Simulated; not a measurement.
# Ce3Pd3Mg3, PBE: a self-consistent calculation at fixed positions

Program: an electronic-structure code (development build), plane waves with its own PAW datasets. The cell is strained, with displaced atoms. It was generated, and needn't be a real material.

## Input

Lengths are in Å, energies in eV and positions fractional. Keys for the starting density, mixing and convergence are left out.

```yaml
crystal:
  lattice:
    - [4.031802, 6.897662, 0.027964]
    - [-3.833218, 6.78301, -0.028808]
    - [0.030363, -0.000261, 4.180678]
  atoms:
    - { symbol: Ce, position: [0.578511, 0.404665, 0.475853] }
    - { symbol: Ce, position: [0.39458, 0.99413, 0.488943] }
    - { symbol: Ce, position: [0.981357, 0.586596, 0.507683] }
    - { symbol: Pd, position: [0.970648, 0.006942, 0.495442] }
    - { symbol: Mg, position: [0.230842, 0.749564, 0.990938] }
    - { symbol: Mg, position: [0.731532, 0.027118, 0.002797] }
    - { symbol: Mg, position: [0.987266, 0.243923, 0.990435] }
    - { symbol: Pd, position: [0.34831, 0.318954, 0.966248] }
    - { symbol: Pd, position: [0.684212, 0.661314, 0.013366] }
kpoints:
  mp_grid: { grid: [3, 3, 4], shift: [0.0, 0.5, 0.5] }
magnetization:
  spin_polarized: false
scf:
  occupations: { method: fermi_dirac }
  lower_state_search: "off"
hamiltonian:
  pseudopotentials: { kind: paw }
  xc: pbe
basis:
  ecutwfc: 420
```

## Result

- Free energy: -46421.4385 eV per cell, -5157.9376 eV per atom (its zero depends on the PAW datasets)
- Energy extrapolated to zero smearing: -46421.0102 eV per cell
- Valence electrons: 120
- k-points at the start of the run: 18
- Spin: not polarised

Electrons near each atom are the smooth valence density's integral over a sphere (radii in Å: Ce 1.40, Pd 1.40, Mg 1.40). The spheres may overlap, only waves up to 11 Å⁻¹ are summed, and the values aren't ionic charges.

| Atom | Electrons |
|---|---|
| Ce 1 | 9.28 |
| Ce 2 | 9.25 |
| Ce 3 | 9.27 |
| Pd 4 | 17.25 |
| Mg 5 | 8.91 |
| Mg 6 | 9.01 |
| Mg 7 | 8.96 |
| Pd 8 | 17.25 |
| Pd 9 | 17.23 |

Long-wave Fourier components of the smooth valence density, as its integral over the cell times exp(-iG·r), in electrons:

| h k l | d, Å | Re | Im |
|---|---|---|---|
| 1 0 0 | 6.903 | 2.62 | 5.22 |
| 1 1 0 | 6.838 | 2.87 | 3.00 |
| 0 1 0 | 6.732 | 3.57 | -3.34 |
| 0 0 1 | 4.180 | 17.3 | 1.00 |
| 2 1 0 | 3.994 | 25.3 | -4.51 |
| 1 -1 0 | 3.931 | 23.0 | -0.52 |
| 1 2 0 | 3.895 | 28.2 | 2.31 |
| 1 0 1 | 3.596 | -10.2 | 0.28 |
| 0 1 -1 | 3.572 | -16.6 | -0.26 |
| 1 1 -1 | 3.567 | -10.9 | 1.68 |
| 1 1 1 | 3.566 | -17.0 | -1.27 |
| 1 0 -1 | 3.556 | -18.2 | -0.46 |
| 0 1 1 | 3.531 | -10.9 | -2.23 |
| 2 0 0 | 3.452 | 1.78 | 7.11 |

This state isn't known to be the ground state.
